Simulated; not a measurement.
# Sb5O10, a composed functional: a self-consistent calculation at fixed positions

Program: an electronic-structure code (development build), plane waves with its own PAW datasets. The cell is a slab in vacuum. It was generated, and needn't be a real material.

## Input

Lengths are in Å, energies in eV and positions fractional. Keys for the starting density, mixing and convergence are left out.

```yaml
crystal:
  lattice:
    - [9.291114, 0.0, 0.0]
    - [-0.928062, -3.989972, 0.0]
    - [0.0, 0.0, 19.657048]
  atoms:
    - { symbol: Sb, position: [0.672559, 0.270711, 0.059635] }
    - { symbol: Sb, position: [0.301008, 0.577535, 0.12722] }
    - { symbol: Sb, position: [0.93951, 0.894409, 0.198926] }
    - { symbol: Sb, position: [0.567032, 0.190198, 0.262439] }
    - { symbol: Sb, position: [0.19033, 0.495711, 0.336334] }
    - { symbol: O, position: [0.199185, 0.53816, 0.008352] }
    - { symbol: O, position: [0.836753, 0.83416, 0.077987] }
    - { symbol: O, position: [0.461323, 0.161331, 0.149019] }
    - { symbol: O, position: [0.081393, 0.464653, 0.215035] }
    - { symbol: O, position: [0.720918, 0.789811, 0.282481] }
    - { symbol: O, position: [0.515053, 0.688112, 0.043872] }
    - { symbol: O, position: [0.153022, 0.016446, 0.108961] }
    - { symbol: O, position: [0.778861, 0.29053, 0.180015] }
    - { symbol: O, position: [0.406556, 0.619179, 0.249783] }
    - { symbol: O, position: [0.040408, 0.938177, 0.31996] }
kpoints:
  mp_grid: { grid: [2, 5, 1], shift: [0.5, 0.0, 0.0] }
magnetization:
  spin_polarized: false
scf:
  occupations: { method: fermi_dirac }
  lower_state_search: "off"
hamiltonian:
  pseudopotentials: { kind: paw }
  xc:
    exchange: { pbe: { weight: 1.0, kappa: 1.0, mu: 0.1691 } }
    correlation: { pbe: { weight: 1.0, beta: 0.0891 } }
basis:
  ecutwfc: 420
```

## Result

- Free energy: -37775.3797 eV per cell, -2518.3586 eV per atom (its zero depends on the PAW datasets)
- Energy extrapolated to zero smearing: -37775.1084 eV per cell
- Valence electrons: 135
- k-points at the start of the run: 5
- Spin: not polarised

Electrons near each atom are the smooth valence density's integral over a sphere (radii in Å: Sb 1.40, O 0.95). The spheres may overlap, only waves up to 11 Å⁻¹ are summed, and the values aren't ionic charges.

| Atom | Electrons |
|---|---|
| Sb 1 | 12.51 |
| Sb 2 | 12.48 |
| Sb 3 | 12.50 |
| Sb 4 | 12.59 |
| Sb 5 | 12.59 |
| O 6 | 5.15 |
| O 7 | 5.34 |
| O 8 | 5.42 |
| O 9 | 5.42 |
| O 10 | 5.37 |
| O 11 | 5.35 |
| O 12 | 5.32 |
| O 13 | 5.41 |
| O 14 | 5.41 |
| O 15 | 5.37 |

Long-wave Fourier components of the smooth valence density, as its integral over the cell times exp(-iG·r), in electrons:

| h k l | d, Å | Re | Im |
|---|---|---|---|
| 0 0 1 | 19.657 | 45.3 | -98.9 |
| 0 0 2 | 9.829 | -32.3 | -37.4 |
| 1 0 0 | 9.050 | -2.81 | -5.17 |
| 1 0 1 | 8.220 | -12.6 | 4.65 |
| 1 0 -1 | 8.220 | -5.33 | 6.86 |
| 1 0 2 | 6.657 | 1.60 | 7.10 |
| 1 0 -2 | 6.657 | -14.5 | -6.46 |
| 0 0 3 | 6.552 | 3.31 | -0.94 |
| 1 0 3 | 5.307 | -10.6 | -0.70 |
| 1 0 -3 | 5.307 | 2.05 | -6.32 |
| 0 0 4 | 4.914 | 3.89 | -22.9 |
| 2 0 0 | 4.525 | -6.95 | -15.0 |
| 2 0 1 | 4.410 | -15.7 | 0.52 |
| 2 0 -1 | 4.410 | -0.68 | 3.62 |

This state isn't known to be the ground state.
